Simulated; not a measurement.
# I5PdRb2, r2SCAN +U: a self-consistent calculation at fixed positions

Program: an electronic-structure code (development build), plane waves with its own PAW datasets. The cell is a crystal's, with a point defect. It was generated, and needn't be a real material.

## Input

Lengths are in Å, energies in eV and positions fractional. Keys for the starting density, mixing and convergence are left out.

```yaml
crystal:
  lattice:
    - [-0.085722, 5.620489, 5.524267]
    - [5.596996, -0.127413, 5.565958]
    - [5.455766, 5.52095, 0.013817]
  atoms:
    - { symbol: I, position: [0.760071, 0.236608, 0.239108] }
    - { symbol: I, position: [0.258185, 0.721644, 0.273866] }
    - { symbol: I, position: [0.78788, 0.227351, 0.72575] }
    - { symbol: I, position: [0.246727, 0.262985, 0.736457] }
    - { symbol: I, position: [0.81401, 0.744682, 0.226468] }
    - { symbol: Pd, position: [0.016419, 0.970823, 0.993944], spin: 0.75 }
    - { symbol: Rb, position: [0.272588, 0.255085, 0.235195] }
    - { symbol: Rb, position: [0.792992, 0.694686, 0.755087] }
kpoints:
  mp_grid: { grid: [3, 3, 3], shift: [0.5, 0.5, 0.5] }
magnetization:
  spin_polarized: true
  magnetic_field: 11.76
scf:
  occupations: { method: methfessel_paxton, width: 0.1092 }
hamiltonian:
  pseudopotentials: { kind: paw }
  xc: r2scan
  hubbard:
    projectors: all-electron-ortho-atomic
    sites: [{ species: Pd, l: d, u_eff: 2.29 }]
basis:
  ecutwfc: 500
```

## Result

- Free energy: -51187.6258 eV per cell, -6398.4532 eV per atom (its zero depends on the PAW datasets)
- Energy extrapolated to zero smearing: -51187.6262 eV per cell
- Valence electrons: 121
- k-points at the start of the run: 14
- Spin: collinear
- Total spin moment of the cell: about 0.9 μB

Electrons near each atom are the smooth valence density's integral over a sphere (radii in Å: I 1.40, Pd 1.40, Rb 1.40). The spheres may overlap, only waves up to 11 Å⁻¹ are summed, and the values aren't ionic charges. The spin moments are the program's own, from other spheres that don't overlap.

| Atom | Electrons | Spin moment, μB |
|---|---|---|
| I 1 | 15.04 | 0.26 |
| I 2 | 15.05 | 0.05 |
| I 3 | 15.06 | 0.06 |
| I 4 | 15.07 | 0.04 |
| I 5 | 15.20 | 0.03 |
| Pd 6 | 17.26 | 0.23 |
| Rb 7 | 7.44 | 0.00 |
| Rb 8 | 7.45 | 0.00 |

Eigenvalues of the Hubbard occupation matrices (spin up; spin down):

- Pd 6 4d: 0.74 0.98 0.99 0.99 1.00; 0.71 0.79 0.99 0.99 1.00

Long-wave Fourier components of the smooth valence density, as its integral over the cell times exp(-iG·r), in electrons:

| h k l | d, Å | Re | Im |
|---|---|---|---|
| 0 1 0 | 6.562 | 12.3 | -12.6 |
| 1 0 0 | 6.496 | 27.0 | 11.5 |
| 1 1 1 | 6.367 | 20.7 | -13.5 |
| 0 0 1 | 6.345 | 14.5 | -14.2 |
| 1 0 1 | 5.631 | 16.4 | 3.49 |
| 0 1 1 | 5.566 | 44.5 | 5.95 |
| 1 1 0 | 5.538 | 17.1 | 8.71 |
| 1 -1 0 | 4.041 | 11.0 | -2.45 |
| 0 1 -1 | 3.958 | -12.1 | 3.15 |
| 1 2 1 | 3.945 | 11.2 | 10.8 |
| 2 1 1 | 3.939 | -10.0 | 7.91 |
| 1 0 -1 | 3.906 | 12.7 | 0.91 |
| 1 1 2 | 3.881 | 12.5 | 0.32 |
| 1 -1 1 | 3.433 | 12.5 | 6.77 |

This state isn't known to be the ground state.
